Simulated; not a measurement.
# Fe4O8H8, PBE +U: a self-consistent calculation at fixed positions

Program: an electronic-structure code (development build), plane waves with its own PAW datasets. The cell is a known structure type with other elements put in, at an estimated volume. It was generated, and needn't be a real material.

## Input

Lengths are in Å, energies in eV and positions fractional. Keys for the starting density, mixing and convergence are left out.

```yaml
crystal:
  lattice:
    - [9.76272975, 0.0, 0.0]
    - [0.0, 4.32927759, 0.0]
    - [0.0, 0.0, 2.96685483]
  atoms:
    - { symbol: Fe, position: [0.0, 0.0, 0.0], spin: 4.0 }
    - { symbol: Fe, position: [0.5, 0.0, 0.0], spin: 4.0 }
    - { symbol: Fe, position: [0.25, 0.5, 0.5], spin: -4.0 }
    - { symbol: Fe, position: [0.75, 0.5, 0.5], spin: -4.0 }
    - { symbol: O, position: [0.1765, 0.243, 0.0] }
    - { symbol: O, position: [0.6765, 0.243, 0.0] }
    - { symbol: O, position: [0.3235, 0.757, 0.0] }
    - { symbol: O, position: [0.8235, 0.757, 0.0] }
    - { symbol: O, position: [0.4265, 0.257, 0.5] }
    - { symbol: O, position: [0.9265, 0.257, 0.5] }
    - { symbol: O, position: [0.0735, 0.743, 0.5] }
    - { symbol: O, position: [0.5735, 0.743, 0.5] }
    - { symbol: H, position: [0.26095, 0.0415, 0.0] }
    - { symbol: H, position: [0.76095, 0.0415, 0.0] }
    - { symbol: H, position: [0.23905, 0.9585, 0.0] }
    - { symbol: H, position: [0.73905, 0.9585, 0.0] }
    - { symbol: H, position: [0.01095, 0.4585, 0.5] }
    - { symbol: H, position: [0.51095, 0.4585, 0.5] }
    - { symbol: H, position: [0.48905, 0.5415, 0.5] }
    - { symbol: H, position: [0.98905, 0.5415, 0.5] }
kpoints:
  mp_grid: { grid: [2, 4, 6], shift: [0.5, 0.5, 0.5] }
magnetization:
  spin_polarized: true
scf:
  occupations: { method: gaussian, width: 0.0115 }
hamiltonian:
  pseudopotentials: { kind: paw }
  xc: pbe
  hubbard:
    projectors: all-electron-ortho-atomic
    sites: [{ species: Fe, l: d, u_eff: 4.85 }]
basis:
  ecutwfc: 420
```

## Result

- Free energy: -22540.4110 eV per cell, -1127.0205 eV per atom (its zero depends on the PAW datasets)
- Energy extrapolated to zero smearing: -22540.4110 eV per cell
- Valence electrons: 120
- k-points at the start of the run: 12
- Spin: collinear
- Total spin moment of the cell: about 0.0 μB

Electrons near each atom are the smooth valence density's integral over a sphere (radii in Å: Fe 1.40, O 0.95, H 0.66). The spheres may overlap, only waves up to 11 Å⁻¹ are summed, and the values aren't ionic charges. The spin moments are the program's own, from other spheres that don't overlap.

| Atom | Electrons | Spin moment, μB |
|---|---|---|
| Fe 1 | 16.25 | 3.31 |
| Fe 2 | 16.25 | 3.31 |
| Fe 3 | 16.25 | -3.31 |
| Fe 4 | 16.25 | -3.31 |
| O 5 | 5.83 | -0.03 |
| O 6 | 5.83 | -0.03 |
| O 7 | 5.83 | -0.03 |
| O 8 | 5.83 | -0.03 |
| O 9 | 5.83 | 0.03 |
| O 10 | 5.83 | 0.03 |
| O 11 | 5.83 | 0.03 |
| O 12 | 5.83 | 0.03 |
| H 13 | 1.27 | 0.00 |
| H 14 | 1.27 | 0.00 |
| H 15 | 1.27 | 0.00 |
| H 16 | 1.27 | 0.00 |
| H 17 | 1.27 | 0.00 |
| H 18 | 1.27 | 0.00 |
| H 19 | 1.27 | 0.00 |
| H 20 | 1.27 | 0.00 |

Long-wave Fourier components of the smooth valence density, as its integral over the cell times exp(-iG·r), in electrons:

| h k l | d, Å | Re | Im |
|---|---|---|---|
| 2 1 0 | 3.239 | 41.4 | 0.00 |
| 2 -1 0 | 3.239 | 41.4 | 0.00 |
| 2 0 1 | 2.535 | 18.2 | 0.00 |
| 2 0 -1 | 2.535 | 18.2 | 0.00 |
| 0 1 1 | 2.447 | 45.6 | 0.00 |
| 0 1 -1 | 2.447 | 45.6 | 0.00 |
| 4 0 0 | 2.441 | 35.5 | 0.00 |
| 2 1 1 | 2.188 | -21.5 | 0.00 |
| 2 1 -1 | 2.188 | -21.5 | 0.00 |
| 2 -1 1 | 2.188 | 21.5 | 0.00 |
| 2 -1 -1 | 2.188 | 21.5 | 0.00 |
| 0 2 0 | 2.165 | 12.2 | 0.00 |
| 4 1 0 | 2.126 | 25.1 | 0.00 |
| 4 -1 0 | 2.126 | -25.1 | 0.00 |

This state isn't known to be the ground state.
